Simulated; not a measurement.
# O8W2CuLi2, PBE: a self-consistent calculation at fixed positions

Program: an electronic-structure code (development build), plane waves with its own PAW datasets. The cell is disordered. It was generated, and needn't be a real material.

## Input

Lengths are in Å, energies in eV and positions fractional. Keys for the starting density, mixing and convergence are left out.

```yaml
crystal:
  lattice:
    - [5.396707, -0.253531, -0.822746]
    - [0.097532, 5.215525, -0.366796]
    - [0.22596, 0.532312, 5.179719]
  atoms:
    - { symbol: O, position: [0.883058, 0.309237, 0.940126] }
    - { symbol: O, position: [0.835821, 0.816507, 0.20507] }
    - { symbol: W, position: [0.743281, 0.618096, 0.607042] }
    - { symbol: W, position: [0.02625, 0.198877, 0.381926] }
    - { symbol: Cu, position: [0.489768, 0.069391, 0.225413] }
    - { symbol: O, position: [0.472397, 0.443213, 0.907796] }
    - { symbol: O, position: [0.697127, 0.460649, 0.176272] }
    - { symbol: Li, position: [0.169278, 0.883594, 0.821509] }
    - { symbol: Li, position: [0.581252, 0.102735, 0.726556] }
    - { symbol: O, position: [0.204019, 0.27053, 0.965679] }
    - { symbol: O, position: [0.31635, 0.687724, 0.451032] }
    - { symbol: O, position: [0.574551, 0.752961, 0.985821] }
    - { symbol: O, position: [0.199662, 0.49246, 0.699784] }
kpoints:
  mp_grid: { grid: [4, 4, 4], shift: [0.5, 0.5, 0.5] }
magnetization:
  spin_polarized: false
scf:
  occupations: { method: fermi_dirac }
  lower_state_search: "off"
hamiltonian:
  pseudopotentials: { kind: paw }
  xc: pbe
basis:
  ecutwfc: 420
```

## Result

- Free energy: -32314.7371 eV per cell, -2485.7490 eV per atom (its zero depends on the PAW datasets)
- Energy extrapolated to zero smearing: -32314.6099 eV per cell
- Valence electrons: 101
- k-points at the start of the run: 32
- Spin: not polarised

Electrons near each atom are the smooth valence density's integral over a sphere (radii in Å: O 0.95, W 1.40, Cu 1.40, Li 1.40). The spheres may overlap, only waves up to 11 Å⁻¹ are summed, and the values aren't ionic charges.

| Atom | Electrons |
|---|---|
| O 1 | 5.46 |
| O 2 | 5.43 |
| W 3 | 11.85 |
| W 4 | 11.82 |
| Cu 5 | 18.34 |
| O 6 | 5.49 |
| O 7 | 5.44 |
| Li 8 | 2.81 |
| Li 9 | 2.95 |
| O 10 | 5.48 |
| O 11 | 5.37 |
| O 12 | 5.48 |
| O 13 | 5.45 |

Long-wave Fourier components of the smooth valence density, as its integral over the cell times exp(-iG·r), in electrons:

| h k l | d, Å | Re | Im |
|---|---|---|---|
| 1 0 0 | 5.430 | -11.7 | 6.89 |
| 0 1 0 | 5.226 | -3.32 | -8.53 |
| 0 0 1 | 5.177 | 3.86 | -13.1 |
| 1 0 -1 | 3.974 | -14.5 | -6.47 |
| 1 -1 0 | 3.792 | 1.46 | 2.11 |
| 1 1 0 | 3.740 | -15.9 | -11.3 |
| 0 1 1 | 3.737 | -6.55 | -29.6 |
| 0 1 -1 | 3.622 | 9.19 | 13.9 |
| 1 0 1 | 3.555 | -5.50 | 10.3 |
| 1 -1 -1 | 3.216 | 7.74 | -10.9 |
| 1 1 -1 | 3.113 | -3.27 | -7.74 |
| 1 1 1 | 2.957 | -3.60 | 11.2 |
| 1 -1 1 | 2.922 | -4.09 | 6.45 |
| 2 0 0 | 2.715 | 5.51 | -1.85 |

This state isn't known to be the ground state.
